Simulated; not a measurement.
# PbV2I4, PBE: a self-consistent calculation at fixed positions

Program: an electronic-structure code (development build), plane waves with its own PAW datasets. The cell is a known structure type with other elements put in, at an estimated volume. It was generated, and needn't be a real material.

## Input

Lengths are in Å, energies in eV and positions fractional. Keys for the starting density, mixing and convergence are left out.

```yaml
crystal:
  lattice:
    - [6.22012, 0.0, 0.0]
    - [0.0, 6.22012, 0.0]
    - [0.0, 0.0, 6.22012]
  atoms:
    - { symbol: Pb, position: [0.0, 0.0, 0.0] }
    - { symbol: V, position: [0.0, 0.5, 0.5] }
    - { symbol: V, position: [0.5, 0.0, 0.5] }
    - { symbol: I, position: [0.27, 0.27, 0.225] }
    - { symbol: I, position: [0.27, 0.73, 0.775] }
    - { symbol: I, position: [0.73, 0.73, 0.225] }
    - { symbol: I, position: [0.73, 0.27, 0.775] }
kpoints:
  mp_grid: { grid: [3, 3, 3], shift: [0.0, 0.0, 0.0] }
magnetization:
  spin_polarized: false
scf:
  occupations: { method: cold, width: 0.0385 }
  lower_state_search: "off"
hamiltonian:
  pseudopotentials: { kind: paw }
  xc: pbe
basis:
  ecutwfc: 420
```

## Result

- Free energy: -47777.6719 eV per cell, -6825.3817 eV per atom (its zero depends on the PAW datasets)
- Energy extrapolated to zero smearing: -47777.6735 eV per cell
- Valence electrons: 108
- k-points at the start of the run: 6
- Spin: not polarised

Electrons near each atom are the smooth valence density's integral over a sphere (radii in Å: Pb 1.40, V 1.40, I 1.40). The spheres may overlap, only waves up to 11 Å⁻¹ are summed, and the values aren't ionic charges.

| Atom | Electrons |
|---|---|
| Pb 1 | 12.21 |
| V 2 | 11.82 |
| V 3 | 11.82 |
| I 4 | 15.16 |
| I 5 | 15.16 |
| I 6 | 15.16 |
| I 7 | 15.16 |

Long-wave Fourier components of the smooth valence density, as its integral over the cell times exp(-iG·r), in electrons:

| h k l | d, Å | Re | Im |
|---|---|---|---|
| 0 0 1 | 6.220 | -2.02 | 0.00 |
| 0 1 0 | 6.220 | 4.29 | 0.00 |
| 1 0 0 | 6.220 | 4.29 | 0.00 |
| 0 1 1 | 4.398 | 9.07 | 0.00 |
| 0 1 -1 | 4.398 | 9.07 | 0.00 |
| 1 0 1 | 4.398 | 9.07 | 0.00 |
| 1 0 -1 | 4.398 | 9.07 | 0.00 |
| 1 1 0 | 4.398 | -9.65 | 0.00 |
| 1 -1 0 | 4.398 | -9.65 | 0.00 |
| 1 1 1 | 3.591 | 27.5 | 45.0 |
| 1 1 -1 | 3.591 | 27.5 | -45.0 |
| 1 -1 1 | 3.591 | 27.5 | -45.0 |
| 1 -1 -1 | 3.591 | 27.5 | 45.0 |
| 0 0 2 | 3.110 | -14.8 | 0.00 |

This state isn't known to be the ground state.
